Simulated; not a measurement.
# Sr8H15Hg, r2SCAN: a self-consistent calculation at fixed positions

Program: an electronic-structure code (development build), plane waves with its own PAW datasets. The cell is a crystal's, with a point defect. It was generated, and needn't be a real material.

## Input

Lengths are in Å, energies in eV and positions fractional. Keys for the starting density, mixing and convergence are left out.

```yaml
crystal:
  lattice:
    - [6.256646, 0.046495, -0.024951]
    - [0.056385, 7.620278, -0.042336]
    - [-0.028646, -0.04008, 7.163468]
  atoms:
    - { symbol: Sr, position: [0.241023, 0.121961, 0.917746] }
    - { symbol: Sr, position: [0.2615, 0.658482, 0.902513] }
    - { symbol: Sr, position: [0.242532, 0.350625, 0.373236] }
    - { symbol: Sr, position: [0.249556, 0.886671, 0.370953] }
    - { symbol: Sr, position: [0.804253, 0.122624, 0.581361] }
    - { symbol: Sr, position: [0.750662, 0.624007, 0.619159] }
    - { symbol: Sr, position: [0.733882, 0.362353, 0.070578] }
    - { symbol: Sr, position: [0.710331, 0.90342, 0.090103] }
    - { symbol: H, position: [0.641186, 0.15153, 0.929884] }
    - { symbol: H, position: [0.62602, 0.627805, 0.886199] }
    - { symbol: H, position: [0.852356, 0.373102, 0.454778] }
    - { symbol: H, position: [0.867519, 0.860724, 0.443448] }
    - { symbol: H, position: [0.118351, 0.108017, 0.6] }
    - { symbol: H, position: [0.15204, 0.595847, 0.593191] }
    - { symbol: H, position: [0.393439, 0.375155, 0.082447] }
    - { symbol: H, position: [0.401642, 0.846014, 0.073743] }
    - { symbol: Hg, position: [0.021624, 0.131776, 0.162142] }
    - { symbol: H, position: [0.055365, 0.596733, 0.173299] }
    - { symbol: H, position: [0.414677, 0.359774, 0.693519] }
    - { symbol: H, position: [0.440208, 0.87204, 0.665866] }
    - { symbol: H, position: [0.547073, 0.098077, 0.328871] }
    - { symbol: H, position: [0.542538, 0.630911, 0.328497] }
    - { symbol: H, position: [0.925736, 0.388557, 0.831606] }
    - { symbol: H, position: [0.911289, 0.899276, 0.825981] }
kpoints:
  mp_grid: { grid: [3, 3, 3], shift: [0.5, 0.0, 0.5] }
magnetization:
  spin_polarized: false
scf:
  occupations: { method: fermi_dirac, width: 0.0106 }
  lower_state_search: "off"
hamiltonian:
  pseudopotentials: { kind: paw }
  xc: r2scan
basis:
  ecutwfc: 500
```

## Result

- Free energy: -42511.2504 eV per cell, -1771.3021 eV per atom (its zero depends on the PAW datasets)
- Energy extrapolated to zero smearing: -42511.2473 eV per cell
- Valence electrons: 115
- k-points at the start of the run: 14
- Spin: not polarised

Electrons near each atom are the smooth valence density's integral over a sphere (radii in Å: Sr 1.40, H 0.66, Hg 1.40). The spheres may overlap, only waves up to 11 Å⁻¹ are summed, and the values aren't ionic charges.

| Atom | Electrons |
|---|---|
| Sr 1 | 8.45 |
| Sr 2 | 8.10 |
| Sr 3 | 8.15 |
| Sr 4 | 8.13 |
| Sr 5 | 8.18 |
| Sr 6 | 8.09 |
| Sr 7 | 8.32 |
| Sr 8 | 8.25 |
| H 9 | 0.72 |
| H 10 | 0.71 |
| H 11 | 0.69 |
| H 12 | 0.68 |
| H 13 | 0.72 |
| H 14 | 0.65 |
| H 15 | 0.70 |
| H 16 | 0.75 |
| Hg 17 | 19.23 |
| H 18 | 0.63 |
| H 19 | 0.61 |
| H 20 | 0.63 |
| H 21 | 0.66 |
| H 22 | 0.62 |
| H 23 | 0.66 |
| H 24 | 0.65 |

Long-wave Fourier components of the smooth valence density, as the integral over the cell of the density times exp(-iG·r), in electrons:

| h k l | d, Å | Re | Im |
|---|---|---|---|
| 0 1 0 | 7.619 | 15.8 | -14.6 |
| 0 0 1 | 7.163 | 12.7 | -15.3 |
| 1 0 0 | 6.256 | 16.4 | -2.43 |
| 0 1 -1 | 5.248 | 18.7 | 5.97 |
| 0 1 1 | 5.190 | -6.68 | -17.9 |
| 1 1 0 | 4.870 | 11.1 | -17.4 |
| 1 -1 0 | 4.800 | 11.8 | 12.4 |
| 1 0 -1 | 4.730 | 7.81 | 8.98 |
| 1 0 1 | 4.694 | -3.60 | -12.3 |
| 1 1 -1 | 4.053 | 13.4 | -0.84 |
| 1 1 1 | 4.003 | -2.44 | -10.7 |
| 1 -1 1 | 3.989 | 10.7 | -3.52 |
| 1 -1 -1 | 3.986 | -6.55 | 11.6 |
| 0 2 0 | 3.810 | -2.49 | -13.9 |

This state isn't known to be the ground state.
